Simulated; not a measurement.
# Ca2Se, HSE06 with spin-orbit coupling: a self-consistent calculation at fixed positions

Program: an electronic-structure code (development build), plane waves with its own PAW datasets. The cell is a known structure type with other elements put in, at an estimated volume. It was generated, and needn't be a real material.

## Input

Lengths are in Å, energies in eV and positions fractional. Keys for the starting density, mixing and convergence are left out.

```yaml
crystal:
  lattice:
    - [0.0, 3.516935, 3.516935]
    - [3.516935, 0.0, 3.516935]
    - [3.516935, 3.516935, 0.0]
  atoms:
    - { symbol: Ca, position: [0.25, 0.25, 0.25] }
    - { symbol: Ca, position: [0.75, 0.75, 0.75] }
    - { symbol: Se, position: [0.0, 0.0, 0.0] }
kpoints:
  mp_grid: { grid: [3, 3, 3], shift: [0, 0, 0] }
magnetization:
  noncollinear: true
  spin_orbit: true
scf:
  occupations: { method: fermi_dirac }
hamiltonian:
  pseudopotentials: { kind: paw_fr }
  xc: hse06
basis:
  ecutwfc: 420
```

## Result

The hybrid ran on the mesh above. Its free energy and density were then corrected to a 5×5×5 mesh, by adding the change that a PBE run showed between the two meshes.

- Free energy: -9107.8161 eV per cell, -3035.9387 eV per atom (its zero depends on the PAW datasets)
- Valence electrons: 36
- k-points at the start of the run: 4
- Spin: spinor wavefunctions, with every site's spin moment under 0.01 μB

Electrons near each atom are the smooth valence density's integral over a sphere (radii in Å: Ca 1.40, Se 1.40). The spheres may overlap, only waves up to 11 Å⁻¹ are summed, and the values aren't ionic charges.

| Atom | Electrons |
|---|---|
| Ca 1 | 8.38 |
| Ca 2 | 8.38 |
| Se 3 | 15.10 |

Long-wave Fourier components of the smooth valence density, as its integral over the cell times exp(-iG·r), in electrons:

| h k l | d, Å | Re | Im |
|---|---|---|---|
| 0 1 0 | 4.061 | 12.7 | 0.00 |
| 1 0 0 | 4.061 | 12.7 | 0.00 |
| 0 0 1 | 4.061 | 12.7 | 0.00 |
| 1 1 1 | 4.061 | 12.7 | 0.00 |
| 1 1 0 | 3.517 | -0.34 | 0.00 |
| 0 1 1 | 3.517 | -0.34 | 0.00 |
| 1 0 1 | 3.517 | -0.34 | 0.00 |
| 0 1 -1 | 2.487 | 19.0 | 0.00 |
| 1 0 -1 | 2.487 | 19.0 | 0.00 |
| 1 2 1 | 2.487 | 19.0 | 0.00 |
| 1 -1 0 | 2.487 | 19.0 | 0.00 |
| 2 1 1 | 2.487 | 19.0 | 0.00 |
| 1 1 2 | 2.487 | 19.0 | 0.00 |
| 1 2 0 | 2.121 | 8.15 | 0.00 |

This state isn't known to be the ground state.
